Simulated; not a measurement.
# F8Os2Na2, r2SCAN: a self-consistent calculation at fixed positions

Program: an electronic-structure code (development build), plane waves with its own PAW datasets. The cell is a known structure type with other elements put in, at an estimated volume. It was generated, and needn't be a real material.

## Input

Lengths are in Å, energies in eV and positions fractional. Keys for the starting density, mixing and convergence are left out.

```yaml
crystal:
  lattice:
    - [0.0, 5.39724506, 0.0]
    - [5.39724506, 0.0, 0.0]
    - [2.69862203, 2.69862203, -5.14394425]
  atoms:
    - { symbol: F, position: [0.798, 0.298, 0.746] }
    - { symbol: F, position: [0.298, 0.456, 0.746] }
    - { symbol: F, position: [0.456, 0.956, 0.746] }
    - { symbol: F, position: [0.956, 0.798, 0.746] }
    - { symbol: F, position: [0.702, 0.544, 0.254] }
    - { symbol: F, position: [0.202, 0.702, 0.254] }
    - { symbol: F, position: [0.044, 0.202, 0.254] }
    - { symbol: F, position: [0.544, 0.044, 0.254] }
    - { symbol: Os, position: [0.5, 0.0, 0.0] }
    - { symbol: Os, position: [0.0, 0.5, 0.0] }
    - { symbol: Na, position: [0.25, 0.25, 0.5] }
    - { symbol: Na, position: [0.75, 0.75, 0.5] }
kpoints:
  mp_grid: { grid: [4, 4, 4], shift: [0.0, 0.0, 0.0] }
magnetization:
  spin_polarized: false
scf:
  occupations: { method: tetrahedron }
  lower_state_search: "off"
hamiltonian:
  pseudopotentials: { kind: paw }
  xc: r2scan
basis:
  ecutwfc: 500
```

## Result

- Free energy: -32247.4022 eV per cell, -2687.2835 eV per atom (its zero depends on the PAW datasets)
- Valence electrons: 106
- k-points at the start of the run: 13
- Spin: not polarised

Electrons near each atom are the smooth valence density's integral over a sphere (radii in Å: F 0.96, Os 1.40, Na 1.40). The spheres may overlap, only waves up to 11 Å⁻¹ are summed, and the values aren't ionic charges.

| Atom | Electrons |
|---|---|
| F 1 | 6.81 |
| F 2 | 6.81 |
| F 3 | 6.81 |
| F 4 | 6.81 |
| F 5 | 6.81 |
| F 6 | 6.81 |
| F 7 | 6.81 |
| F 8 | 6.81 |
| Os 9 | 15.69 |
| Os 10 | 15.69 |
| Na 11 | 8.36 |
| Na 12 | 8.36 |

Long-wave Fourier components of the smooth valence density, as its integral over the cell times exp(-iG·r), in electrons:

| h k l | d, Å | Re | Im |
|---|---|---|---|
| 0 0 1 | 5.144 | 8.68 | 0.00 |
| 1 1 1 | 3.816 | -18.0 | 0.00 |
| 1 -1 0 | 3.816 | -18.0 | 0.00 |
| 1 1 0 | 3.065 | -31.5 | 0.00 |
| 1 1 2 | 3.065 | -31.5 | 0.00 |
| 1 -1 1 | 3.065 | -31.5 | 0.00 |
| 1 -1 -1 | 3.065 | -31.5 | 0.00 |
| 0 2 1 | 2.699 | 6.10 | 0.00 |
| 2 0 1 | 2.699 | 6.10 | 0.00 |
| 0 0 2 | 2.572 | -11.6 | 0.00 |
| 0 2 0 | 2.390 | 2.23 | 0.00 |
| 0 2 2 | 2.390 | 2.23 | 0.00 |
| 2 0 0 | 2.390 | 2.23 | 0.00 |
| 2 0 2 | 2.390 | 2.23 | 0.00 |

This state isn't known to be the ground state.
